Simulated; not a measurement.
# Au4Sn4Sr4Bi, PBE: a self-consistent calculation at fixed positions

Program: an electronic-structure code (development build), plane waves with its own PAW datasets. The cell is a crystal's, with a point defect. It was generated, and needn't be a real material.

## Input

Lengths are in Å, energies in eV and positions fractional. Keys for the starting density, mixing and convergence are left out.

```yaml
crystal:
  lattice:
    - [8.583858, 0.026394, -0.028008]
    - [0.015875, 5.114666, 0.018368]
    - [-0.02996, 0.032667, 9.126766]
  atoms:
    - { symbol: Au, position: [0.6302, 0.238791, 0.068914] }
    - { symbol: Au, position: [0.840663, 0.748723, 0.571443] }
    - { symbol: Au, position: [0.141464, 0.272754, 0.438661] }
    - { symbol: Au, position: [0.363812, 0.780831, 0.904918] }
    - { symbol: Sn, position: [0.273408, 0.242385, 0.112433] }
    - { symbol: Sn, position: [0.213238, 0.775667, 0.608426] }
    - { symbol: Sn, position: [0.76238, 0.269265, 0.403489] }
    - { symbol: Sn, position: [0.734122, 0.714876, 0.888882] }
    - { symbol: Sr, position: [0.501013, 0.185406, 0.684608] }
    - { symbol: Sr, position: [0.992988, 0.780689, 0.182092] }
    - { symbol: Sr, position: [0.999331, 0.236484, 0.797765] }
    - { symbol: Sr, position: [0.504878, 0.785989, 0.309826] }
    - { symbol: Bi, position: [0.046728, 0.748477, 0.881675] }
kpoints:
  mp_grid: { grid: [2, 4, 2], shift: [0.5, 0.5, 0.0] }
magnetization:
  spin_polarized: false
scf:
  occupations: { method: cold, width: 0.0145 }
  lower_state_search: "off"
hamiltonian:
  pseudopotentials: { kind: paw }
  xc: pbe
basis:
  ecutwfc: 420
```

## Result

- Free energy: -103269.4832 eV per cell, -7943.8064 eV per atom (its zero depends on the PAW datasets)
- Energy extrapolated to zero smearing: -103269.4832 eV per cell
- Valence electrons: 187
- k-points at the start of the run: 8
- Spin: not polarised

Electrons near each atom are the smooth valence density's integral over a sphere (radii in Å: Au 1.40, Sn 1.40, Sr 1.40, Bi 1.40). The spheres may overlap, only waves up to 11 Å⁻¹ are summed, and the values aren't ionic charges.

| Atom | Electrons |
|---|---|
| Au 1 | 17.66 |
| Au 2 | 17.69 |
| Au 3 | 17.66 |
| Au 4 | 17.78 |
| Sn 5 | 12.09 |
| Sn 6 | 12.19 |
| Sn 7 | 12.12 |
| Sn 8 | 12.23 |
| Sr 9 | 7.98 |
| Sr 10 | 8.06 |
| Sr 11 | 8.29 |
| Sr 12 | 7.96 |
| Bi 13 | 13.33 |

Long-wave Fourier components of the smooth valence density, as its integral over the cell times exp(-iG·r), in electrons:

| h k l | d, Å | Re | Im |
|---|---|---|---|
| 0 0 1 | 9.126 | 7.11 | 14.0 |
| 1 0 0 | 8.584 | 10.9 | -2.06 |
| 1 0 -1 | 6.273 | -25.3 | -12.2 |
| 1 0 1 | 6.232 | -19.3 | 5.56 |
| 0 1 0 | 5.114 | 6.68 | 11.4 |
| 0 0 2 | 4.563 | 27.2 | 10.4 |
| 0 1 1 | 4.475 | -34.1 | 10.4 |
| 0 1 -1 | 4.448 | 39.8 | 5.82 |
| 1 1 0 | 4.406 | -5.47 | 5.86 |
| 1 -1 0 | 4.382 | -6.40 | -16.7 |
| 2 0 0 | 4.292 | -17.6 | -9.11 |
| 1 0 -2 | 4.040 | 2.48 | -3.51 |
| 1 0 2 | 4.018 | 2.07 | 10.3 |
| 1 1 1 | 3.972 | 12.0 | 9.48 |

This state isn't known to be the ground state.
